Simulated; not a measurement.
# HgN2W2, r2SCAN +U with spin-orbit coupling: a self-consistent calculation at fixed positions

Program: an electronic-structure code (development build), plane waves with its own PAW datasets. The cell is a known structure type with other elements put in, at an estimated volume. It was generated, and needn't be a real material.

## Input

Lengths are in Å, energies in eV and positions fractional. Keys for the starting density, mixing and convergence are left out.

```yaml
crystal:
  lattice:
    - [0.0, 3.631061, 0.0]
    - [3.631061, 0.0, 0.0]
    - [1.81553, 1.81553, -6.068104]
  atoms:
    - { symbol: Hg, position: [0.0, 0.0, 0.0] }
    - { symbol: "N", position: [0.25, 0.75, 0.5] }
    - { symbol: "N", position: [0.75, 0.25, 0.5] }
    - { symbol: W, position: [0.344, 0.344, 0.312], spin: 1, spin_axis: [0.27554, 0.27554, -0.92095] }
    - { symbol: W, position: [0.656, 0.656, 0.688], spin: -1, spin_axis: [0.27554, 0.27554, -0.92095] }
kpoints:
  mp_grid: { grid: [5, 5, 3], shift: [0.0, 0.0, 0.0] }
magnetization:
  noncollinear: true
  spin_orbit: true
scf:
  occupations: { method: fermi_dirac, width: 0.0155 }
hamiltonian:
  pseudopotentials: { kind: paw_fr }
  xc: r2scan
  hubbard:
    projectors: all-electron-ortho-atomic
    sites: [{ species: W, l: d, u_eff: 0.88 }]
basis:
  ecutwfc: 500
```

## Result

- Free energy: -35314.2987 eV per cell, -7062.8597 eV per atom (its zero depends on the PAW datasets)
- Energy extrapolated to zero smearing: -35314.2974 eV per cell
- Valence electrons: 58
- k-points at the start of the run: 40
- Spin: spinor wavefunctions
- Total spin moment of the cell: about (0.0, 0.0, 0.0) μB

Electrons near each atom are the smooth valence density's integral over a sphere (radii in Å: Hg 1.40, N 1.02, W 1.40). The spheres may overlap, only waves up to 11 Å⁻¹ are summed, and the values aren't ionic charges. The spin moments are the program's own, under a smooth weight round each atom that overlaps its neighbours', so an atom can show some of a neighbour's spin and they needn't add up to the total.

| Atom | Electrons | Spin moment (x, y, z), μB |
|---|---|---|
| Hg 1 | 18.60 | 0.00, 0.00, 0.00 |
| N 2 | 4.97 | 0.00, 0.00, 0.00 |
| N 3 | 4.97 | 0.00, 0.00, 0.00 |
| W 4 | 12.29 | 0.24, 0.24, -0.81 |
| W 5 | 12.29 | -0.24, -0.24, 0.81 |

Eigenvalues of the Hubbard occupation matrices (spin and orbital together):

- W 4 5d: 0.21 0.21 0.34 0.37 0.40 0.42 0.47 0.51 0.76 0.87
- W 5 5d: 0.21 0.21 0.34 0.37 0.40 0.42 0.47 0.51 0.76 0.87

Long-wave Fourier components of the smooth valence density, as its integral over the cell times exp(-iG·r), in electrons:

| h k l | d, Å | Re | Im |
|---|---|---|---|
| 0 0 1 | 6.068 | -0.34 | 0.00 |
| 0 1 0 | 3.479 | 4.60 | 0.00 |
| 1 0 0 | 3.479 | 4.60 | 0.00 |
| 0 1 1 | 3.479 | 4.60 | 0.00 |
| 1 0 1 | 3.479 | 4.60 | 0.00 |
| 0 0 2 | 3.034 | 9.23 | 0.00 |
| 0 1 -1 | 2.702 | 23.8 | 0.00 |
| 1 0 -1 | 2.702 | 23.8 | 0.00 |
| 0 1 2 | 2.702 | 23.8 | 0.00 |
| 1 0 2 | 2.702 | 23.8 | 0.00 |
| 1 -1 0 | 2.567 | 16.8 | 0.00 |
| 1 1 1 | 2.567 | 16.8 | 0.00 |
| 1 1 0 | 2.365 | 11.1 | 0.00 |
| 1 -1 1 | 2.365 | 11.1 | 0.00 |

A later search on this cell and these settings reached a state 1.2 meV per atom lower, so the state above isn't the ground state.
